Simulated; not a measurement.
# Li4Mn2Si2O8, PBE: a self-consistent calculation at fixed positions

Program: an electronic-structure code (development build), plane waves with its own PAW datasets. The cell is a slab in vacuum. It was generated, and needn't be a real material.

## Input

Lengths are in Å, energies in eV and positions fractional. Keys for the starting density, mixing and convergence are left out.

```yaml
crystal:
  lattice:
    - [5.073964, 0.0, 0.0]
    - [-0.036927, 6.340768, 0.0]
    - [0.0, 0.0, 16.86696]
  atoms:
    - { symbol: Li, position: [0.96434, 0.747693, 0.252628] }
    - { symbol: Li, position: [0.506147, 0.729983, 0.053215] }
    - { symbol: Li, position: [0.009347, 0.257292, 0.272473] }
    - { symbol: Li, position: [0.515893, 0.214698, 0.055105] }
    - { symbol: Mn, position: [0.984469, 0.519704, 0.109637] }
    - { symbol: Mn, position: [0.505182, 0.025697, 0.208058] }
    - { symbol: Si, position: [0.980078, 0.98913, 0.096304] }
    - { symbol: Si, position: [0.450908, 0.508455, 0.212376] }
    - { symbol: O, position: [0.137288, 0.499559, 0.217147] }
    - { symbol: O, position: [0.66709, 0.994589, 0.09792] }
    - { symbol: O, position: [0.551265, 0.480997, 0.123419] }
    - { symbol: O, position: [0.055703, 0.015313, 0.19155] }
    - { symbol: O, position: [0.09608, 0.782264, 0.066096] }
    - { symbol: O, position: [0.561462, 0.734986, 0.255131] }
    - { symbol: O, position: [0.121839, 0.198773, 0.053193] }
    - { symbol: O, position: [0.585158, 0.281507, 0.258953] }
kpoints:
  mp_grid: { grid: [4, 3, 1], shift: [0.5, 0.0, 0.0] }
magnetization:
  spin_polarized: false
scf:
  occupations: { method: fermi_dirac }
  lower_state_search: "off"
hamiltonian:
  pseudopotentials: { kind: paw }
  xc: pbe
basis:
  ecutwfc: 420
```

## Result

- Free energy: -14433.6813 eV per cell, -902.1051 eV per atom (its zero depends on the PAW datasets)
- Energy extrapolated to zero smearing: -14433.3798 eV per cell
- Valence electrons: 98
- k-points at the start of the run: 6
- Spin: not polarised

Electrons near each atom are the smooth valence density's integral over a sphere (radii in Å: Li 1.40, Mn 1.40, Si 1.40, O 0.95). The spheres may overlap, only waves up to 11 Å⁻¹ are summed, and the values aren't ionic charges.

| Atom | Electrons |
|---|---|
| Li 1 | 3.23 |
| Li 2 | 3.02 |
| Li 3 | 3.02 |
| Li 4 | 3.62 |
| Mn 5 | 14.51 |
| Mn 6 | 14.59 |
| Si 7 | 7.69 |
| Si 8 | 6.79 |
| O 9 | 5.89 |
| O 10 | 5.90 |
| O 11 | 5.83 |
| O 12 | 5.77 |
| O 13 | 5.91 |
| O 14 | 5.74 |
| O 15 | 5.72 |
| O 16 | 5.73 |

Long-wave Fourier components of the smooth valence density, as its integral over the cell times exp(-iG·r), in electrons:

| h k l | d, Å | Re | Im |
|---|---|---|---|
| 0 0 1 | 16.867 | 47.4 | -72.7 |
| 0 0 2 | 8.434 | -23.2 | -52.9 |
| 0 1 0 | 6.341 | 1.40 | -0.98 |
| 0 1 1 | 5.935 | -1.60 | -0.89 |
| 0 1 -1 | 5.935 | 0.48 | 2.29 |
| 0 0 3 | 5.622 | -21.9 | -3.74 |
| 1 0 0 | 5.074 | -0.51 | 0.25 |
| 0 1 2 | 5.068 | -2.28 | 3.26 |
| 0 1 -2 | 5.068 | -5.06 | 0.23 |
| 1 0 1 | 4.859 | 10.1 | 3.97 |
| 1 0 -1 | 4.859 | 6.67 | -7.63 |
| 1 0 2 | 4.348 | 15.1 | -9.98 |
| 1 0 -2 | 4.348 | 15.6 | 4.31 |
| 0 0 4 | 4.217 | 5.21 | -6.00 |

This state isn't known to be the ground state.
